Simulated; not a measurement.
# RbCd4As2Te, PBE with spin-orbit coupling: a self-consistent calculation at fixed positions

Program: an electronic-structure code (development build), plane waves with its own PAW datasets. The cell is a crystal's, with a point defect. It was generated, and needn't be a real material.

## Input

Lengths are in Å, energies in eV and positions fractional. Keys for the starting density, mixing and convergence are left out.

```yaml
crystal:
  lattice:
    - [4.579813, 0.008489, 0.003624]
    - [-2.282555, 3.941936, -0.000494]
    - [-2.277483, 1.315336, 12.540236]
  atoms:
    - { symbol: Rb, position: [0.492408, 0.503719, 0.495152] }
    - { symbol: Cd, position: [0.089615, 0.903067, 0.259494] }
    - { symbol: Cd, position: [0.905687, 0.088378, 0.738832] }
    - { symbol: Cd, position: [0.288398, 0.698682, 0.905785] }
    - { symbol: Cd, position: [0.686815, 0.29516, 0.088108] }
    - { symbol: As, position: [0.238137, 0.778279, 0.694241] }
    - { symbol: As, position: [0.785329, 0.236249, 0.314036] }
    - { symbol: Te, position: [0.009074, 0.001193, 0.005035] }
kpoints:
  mp_grid: { grid: [5, 5, 2], shift: [0.5, 0.5, 0.5] }
magnetization:
  noncollinear: true
  spin_orbit: true
scf:
  occupations: { method: gaussian, width: 0.0253 }
hamiltonian:
  pseudopotentials: { kind: paw_fr }
  xc: pbe
basis:
  ecutwfc: 420
```

## Result

- Free energy: -52993.0235 eV per cell, -6624.1279 eV per atom (its zero depends on the PAW datasets)
- Energy extrapolated to zero smearing: -52993.0230 eV per cell
- Valence electrons: 135
- k-points at the start of the run: 25
- Spin: spinor wavefunctions, with every site's spin moment under 0.01 μB

Electrons near each atom are the smooth valence density's integral over a sphere (radii in Å: Rb 1.40, Cd 1.40, As 1.40, Te 1.40). The spheres may overlap, only waves up to 11 Å⁻¹ are summed, and the values aren't ionic charges.

| Atom | Electrons |
|---|---|
| Rb 1 | 7.46 |
| Cd 2 | 18.72 |
| Cd 3 | 18.73 |
| Cd 4 | 18.78 |
| Cd 5 | 18.79 |
| As 6 | 14.05 |
| As 7 | 14.01 |
| Te 8 | 14.22 |

Long-wave Fourier components of the smooth valence density, as its integral over the cell times exp(-iG·r), in electrons:

| h k l | d, Å | Re | Im |
|---|---|---|---|
| 0 0 1 | 12.542 | 26.3 | 0.13 |
| 0 0 2 | 6.271 | -19.7 | 0.81 |
| 0 0 3 | 4.181 | 29.4 | -3.52 |
| 1 0 0 | 3.946 | 25.7 | -1.56 |
| 1 -1 -1 | 3.933 | 24.4 | -1.37 |
| 0 1 0 | 3.924 | 25.7 | 0.41 |
| 1 0 -1 | 3.881 | -14.8 | -0.38 |
| 1 -1 0 | 3.871 | -18.4 | -1.16 |
| 0 1 1 | 3.863 | -14.3 | 0.80 |
| 1 0 1 | 3.658 | 25.0 | -2.15 |
| 1 -1 -2 | 3.644 | 26.6 | 1.16 |
| 0 1 -1 | 3.638 | 25.7 | -0.78 |
| 1 0 -2 | 3.507 | -37.7 | -1.40 |
| 1 -1 1 | 3.502 | -37.9 | -4.18 |

This state isn't known to be the ground state.
